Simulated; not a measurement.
# Bi2Cd2I2Se4, r2SCAN: a self-consistent calculation at fixed positions

Program: an electronic-structure code (development build), plane waves with its own PAW datasets. The cell matches entry 4001496 of the Crystallography Open Database, at 0.973 times its volume per atom.

## Input

Lengths are in Å, energies in eV and positions fractional. Keys for the starting density, mixing and convergence are left out.

```yaml
crystal:
  lattice:
    - [0.0, 4.153145, 0.0]
    - [6.766198, -2.076572, 0.0]
    - [0.155099, 0.0, -10.097333]
  atoms:
    - { symbol: Bi, position: [0.28679, 0.57358, 0.31286] }
    - { symbol: Bi, position: [0.71321, 0.42642, 0.68714] }
    - { symbol: Cd, position: [0.0, 0.0, 0.5] }
    - { symbol: Cd, position: [0.0, 0.0, 0.0] }
    - { symbol: I, position: [0.36088, 0.72176, 0.9234] }
    - { symbol: I, position: [0.63912, 0.27824, 0.0766] }
    - { symbol: Se, position: [0.92128, 0.84256, 0.25835] }
    - { symbol: Se, position: [0.07872, 0.15744, 0.74165] }
    - { symbol: Se, position: [0.35803, 0.71606, 0.55798] }
    - { symbol: Se, position: [0.64197, 0.28394, 0.44202] }
kpoints:
  mp_grid: { grid: [5, 3, 2], shift: [0.0, 0.0, 0.0] }
magnetization:
  spin_polarized: false
scf:
  occupations: { method: fermi_dirac }
  lower_state_search: "off"
hamiltonian:
  pseudopotentials: { kind: paw }
  xc: r2scan
basis:
  ecutwfc: 500
```

## Result

- Free energy: -78332.6748 eV per cell, -7833.2675 eV per atom (its zero depends on the PAW datasets)
- Energy extrapolated to zero smearing: -78332.6748 eV per cell
- Valence electrons: 168
- k-points at the start of the run: 16
- Spin: not polarised

Electrons near each atom are the smooth valence density's integral over a sphere (radii in Å: Bi 1.40, Cd 1.40, I 1.40, Se 1.40). The spheres may overlap, only waves up to 11 Å⁻¹ are summed, and the values aren't ionic charges.

| Atom | Electrons |
|---|---|
| Bi 1 | 12.69 |
| Bi 2 | 12.69 |
| Cd 3 | 18.64 |
| Cd 4 | 18.62 |
| I 5 | 15.14 |
| I 6 | 15.14 |
| Se 7 | 15.06 |
| Se 8 | 15.06 |
| Se 9 | 15.05 |
| Se 10 | 15.05 |

Long-wave Fourier components of the smooth valence density, as its integral over the cell times exp(-iG·r), in electrons:

| h k l | d, Å | Re | Im |
|---|---|---|---|
| 0 0 1 | 10.097 | -12.5 | 0.00 |
| 0 1 0 | 6.765 | 18.0 | 0.00 |
| 0 1 1 | 5.661 | 19.1 | 0.00 |
| 0 1 -1 | 5.581 | -1.98 | 0.00 |
| 0 0 2 | 5.049 | 27.0 | 0.00 |
| 0 1 2 | 4.076 | 11.4 | 0.00 |
| 0 1 -2 | 4.017 | 35.7 | 0.00 |
| 1 -1 0 | 3.970 | 17.1 | 0.00 |
| 1 0 0 | 3.970 | 17.1 | 0.00 |
| 1 0 1 | 3.701 | 11.3 | 0.00 |
| 1 -1 -1 | 3.701 | 11.3 | 0.00 |
| 1 0 -1 | 3.689 | -8.48 | 0.00 |
| 1 -1 1 | 3.689 | -8.48 | 0.00 |
| 0 2 0 | 3.383 | -12.1 | 0.00 |

This state isn't known to be the ground state.
